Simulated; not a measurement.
# DyIn3, PBE: a self-consistent calculation at fixed positions

Program: an electronic-structure code (development build), plane waves with its own PAW datasets. The cell is a known structure type with other elements put in, then strained and with its atoms displaced. It was generated, and needn't be a real material.

## Input

Lengths are in Å, energies in eV and positions fractional. Keys for the starting density, mixing and convergence are left out.

```yaml
crystal:
  lattice:
    - [4.660701, -0.008583, -0.040714]
    - [-0.008583, 4.600661, 0.010512]
    - [-0.040714, 0.010512, 4.58538]
  atoms:
    - { symbol: Dy, position: [0.003361, 0.990176, 0.987436] }
    - { symbol: In, position: [0.006202, 0.480388, 0.533052] }
    - { symbol: In, position: [0.502323, 0.007191, 0.512819] }
    - { symbol: In, position: [0.485689, 0.498291, 0.012702] }
kpoints:
  mp_grid: { grid: [4, 4, 4], shift: [0.5, 0.0, 0.5] }
magnetization:
  spin_polarized: false
scf:
  occupations: { method: fermi_dirac }
  lower_state_search: "off"
hamiltonian:
  pseudopotentials: { kind: paw }
  xc: pbe
basis:
  ecutwfc: 420
```

## Result

- Free energy: -27396.9808 eV per cell, -6849.2452 eV per atom (its zero depends on the PAW datasets)
- Energy extrapolated to zero smearing: -27396.5930 eV per cell
- Valence electrons: 59
- k-points at the start of the run: 32
- Spin: not polarised

Electrons near each atom are the smooth valence density's integral over a sphere (radii in Å: Dy 1.40, In 1.40). The spheres may overlap, only waves up to 11 Å⁻¹ are summed, and the values aren't ionic charges.

| Atom | Electrons |
|---|---|
| Dy 1 | 17.94 |
| In 2 | 11.49 |
| In 3 | 11.48 |
| In 4 | 11.47 |

Long-wave Fourier components of the smooth valence density, as its integral over the cell times exp(-iG·r), in electrons:

| h k l | d, Å | Re | Im |
|---|---|---|---|
| 1 0 0 | 4.660 | 6.01 | -1.49 |
| 0 1 0 | 4.601 | 6.02 | -0.80 |
| 0 0 1 | 4.585 | 6.11 | 3.35 |
| 1 0 -1 | 3.297 | 5.41 | -3.59 |
| 1 -1 0 | 3.280 | 5.30 | 0.60 |
| 1 1 0 | 3.268 | 5.24 | 1.15 |
| 0 1 1 | 3.255 | 5.16 | 2.78 |
| 0 1 -1 | 3.240 | 4.82 | 1.36 |
| 1 0 1 | 3.240 | 5.40 | 1.90 |
| 1 -1 -1 | 2.688 | 31.7 | 0.27 |
| 1 1 -1 | 2.673 | 31.4 | 2.85 |
| 1 1 1 | 2.650 | 31.3 | -0.25 |
| 1 -1 1 | 2.648 | 31.0 | -2.80 |
| 2 0 0 | 2.330 | 27.5 | -0.03 |

This state isn't known to be the ground state.
